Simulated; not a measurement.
# Sc2Cu4Ga2NiNaH3, PBE: a self-consistent calculation at fixed positions

Program: an electronic-structure code (development build), plane waves with its own PAW datasets. The cell is a stack of two films. It was generated, and needn't be a real material.

## Input

Lengths are in Å, energies in eV and positions fractional. Keys for the starting density, mixing and convergence are left out.

```yaml
crystal:
  lattice:
    - [3.780405, -0.017872, 0.121832]
    - [1.073543, -3.580416, 0.022732]
    - [0.379716, 0.038179, 12.128227]
  atoms:
    - { symbol: Sc, position: [0.548786, 0.919613, 0.122128] }
    - { symbol: Sc, position: [0.90313, 0.232363, 0.471047] }
    - { symbol: Cu, position: [0.182335, 0.549868, 0.050816] }
    - { symbol: Cu, position: [0.553711, 0.932051, 0.38249] }
    - { symbol: Cu, position: [0.888057, 0.240549, 0.209388] }
    - { symbol: Cu, position: [0.208733, 0.568395, 0.560809] }
    - { symbol: Ga, position: [0.214559, 0.584924, 0.297953] }
    - { symbol: Ga, position: [0.550268, 0.870231, 0.656488] }
    - { symbol: Ni, position: [0.262686, 0.842251, 0.780679] }
    - { symbol: Na, position: [0.787015, 0.310279, 0.899199] }
    - { symbol: H, position: [0.274676, 0.347927, 0.790562] }
    - { symbol: H, position: [0.790465, 0.802477, 0.778187] }
    - { symbol: H, position: [0.290655, 0.792521, 0.895396] }
kpoints:
  mp_grid: { grid: [5, 5, 2], shift: [0.5, 0.0, 0.5] }
magnetization:
  spin_polarized: false
scf:
  occupations: { method: fermi_dirac }
  lower_state_search: "off"
hamiltonian:
  pseudopotentials: { kind: paw }
  xc: pbe
basis:
  ecutwfc: 420
```

## Result

- Free energy: -45707.2008 eV per cell, -3515.9385 eV per atom (its zero depends on the PAW datasets)
- Energy extrapolated to zero smearing: -45707.1177 eV per cell
- Valence electrons: 154
- k-points at the start of the run: 25
- Spin: not polarised

Electrons near each atom are the smooth valence density's integral over a sphere (radii in Å: Sc 1.40, Cu 1.40, Ga 1.40, Ni 1.38, Na 1.40, H 0.66). The spheres may overlap, only waves up to 11 Å⁻¹ are summed, and the values aren't ionic charges.

| Atom | Electrons |
|---|---|
| Sc 1 | 9.90 |
| Sc 2 | 9.93 |
| Cu 3 | 18.63 |
| Cu 4 | 18.82 |
| Cu 5 | 18.87 |
| Cu 6 | 18.79 |
| Ga 7 | 12.32 |
| Ga 8 | 13.14 |
| Ni 9 | 18.61 |
| Na 10 | 8.49 |
| H 11 | 0.61 |
| H 12 | 0.65 |
| H 13 | 0.74 |

Long-wave Fourier components of the smooth valence density, as its integral over the cell times exp(-iG·r), in electrons:

| h k l | d, Å | Re | Im |
|---|---|---|---|
| 0 0 1 | 12.110 | -10.6 | -15.3 |
| 0 0 2 | 6.055 | -6.32 | -8.27 |
| 0 0 3 | 4.037 | -4.54 | -7.63 |
| 1 0 0 | 3.611 | -0.20 | -23.0 |
| 0 1 0 | 3.575 | -3.16 | 17.2 |
| 1 0 1 | 3.521 | 26.6 | -8.54 |
| 0 1 -1 | 3.435 | 11.0 | -12.9 |
| 0 1 1 | 3.423 | -29.2 | -4.16 |
| 1 0 -1 | 3.402 | -4.39 | 8.51 |
| 1 0 2 | 3.190 | -5.59 | -11.9 |
| 0 1 -2 | 3.088 | -26.7 | -18.8 |
| 0 1 2 | 3.070 | -19.4 | 12.0 |
| 0 0 4 | 3.027 | -2.13 | -18.0 |
| 1 0 -2 | 3.019 | 14.2 | 2.86 |

This state isn't known to be the ground state.
